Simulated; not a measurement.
# S4NiInCd, r2SCAN with spin-orbit coupling: a self-consistent calculation at fixed positions

Program: an electronic-structure code (development build), plane waves with its own PAW datasets. The cell is a known structure type with other elements put in, at an estimated volume. It was generated, and needn't be a real material.

## Input

Lengths are in Å, energies in eV and positions fractional. Keys for the starting density, mixing and convergence are left out.

```yaml
crystal:
  lattice:
    - [3.879484, 0.0, 0.0]
    - [-1.939742, 3.359733, 0.0]
    - [0.0, 0.0, 12.609563]
  atoms:
    - { symbol: S, position: [0.0, 0.0, 0.342] }
    - { symbol: S, position: [0.3333, 0.6667, 0.102] }
    - { symbol: Ni, position: [0.3333, 0.6667, 0.286], spin: 2, spin_axis: [0.0, 0.0, 1.0] }
    - { symbol: In, position: [0.3333, 0.6667, 0.804] }
    - { symbol: Cd, position: [0.0, 0.0, 0.537] }
    - { symbol: S, position: [0.6667, 0.3333, 0.923] }
    - { symbol: S, position: [0.3333, 0.6667, 0.611] }
kpoints:
  mp_grid: { grid: [5, 5, 2], shift: [0.0, 0.0, 0.0] }
magnetization:
  noncollinear: true
  spin_orbit: true
scf:
  occupations: { method: cold, width: 0.1396 }
hamiltonian:
  pseudopotentials: { kind: paw_fr }
  xc: r2scan
basis:
  ecutwfc: 500
```

## Result

- Free energy: -23329.2578 eV per cell, -3332.7511 eV per atom (its zero depends on the PAW datasets)
- Energy extrapolated to zero smearing: -23329.2595 eV per cell
- Valence electrons: 75
- k-points at the start of the run: 30
- Spin: spinor wavefunctions
- Total spin moment of the cell: about (0.0, 0.0, 3.0) μB

Electrons near each atom are the smooth valence density's integral over a sphere (radii in Å: S 1.32, Ni 1.38, In 1.40, Cd 1.40). The spheres may overlap, only waves up to 11 Å⁻¹ are summed, and the values aren't ionic charges. The spin moments are the program's own, under a smooth weight round each atom that overlaps its neighbours', so an atom can show some of a neighbour's spin and they needn't add up to the total.

| Atom | Electrons | Spin moment (x, y, z), μB |
|---|---|---|
| S 1 | 5.41 | 0.00, 0.00, 0.22 |
| S 2 | 4.96 | 0.00, 0.00, 0.82 |
| Ni 3 | 17.39 | 0.00, 0.00, 1.40 |
| In 4 | 11.36 | 0.00, 0.00, 0.00 |
| Cd 5 | 18.95 | 0.00, 0.00, 0.01 |
| S 6 | 5.08 | 0.00, 0.00, 0.02 |
| S 7 | 5.56 | 0.00, 0.00, 0.00 |

Long-wave Fourier components of the smooth valence density, as its integral over the cell times exp(-iG·r), in electrons:

| h k l | d, Å | Re | Im |
|---|---|---|---|
| 0 0 1 | 12.610 | -16.5 | -2.92 |
| 0 0 2 | 6.305 | -4.47 | 5.18 |
| 0 0 3 | 4.203 | -5.75 | 20.2 |
| 0 1 0 | 3.360 | 1.69 | 22.1 |
| 1 0 0 | 3.360 | 1.69 | -22.1 |
| 1 -1 0 | 3.360 | 1.68 | 22.1 |
| 1 0 1 | 3.247 | -22.7 | 5.61 |
| 1 0 -1 | 3.247 | -10.2 | -0.35 |
| 0 1 1 | 3.247 | -10.2 | 0.35 |
| 0 1 -1 | 3.247 | -22.7 | -5.61 |
| 1 -1 1 | 3.247 | -10.2 | 0.36 |
| 1 -1 -1 | 3.247 | -22.7 | -5.61 |
| 0 0 4 | 3.152 | 10.2 | -31.6 |
| 0 1 2 | 2.965 | 15.7 | -23.2 |

This state isn't known to be the ground state.
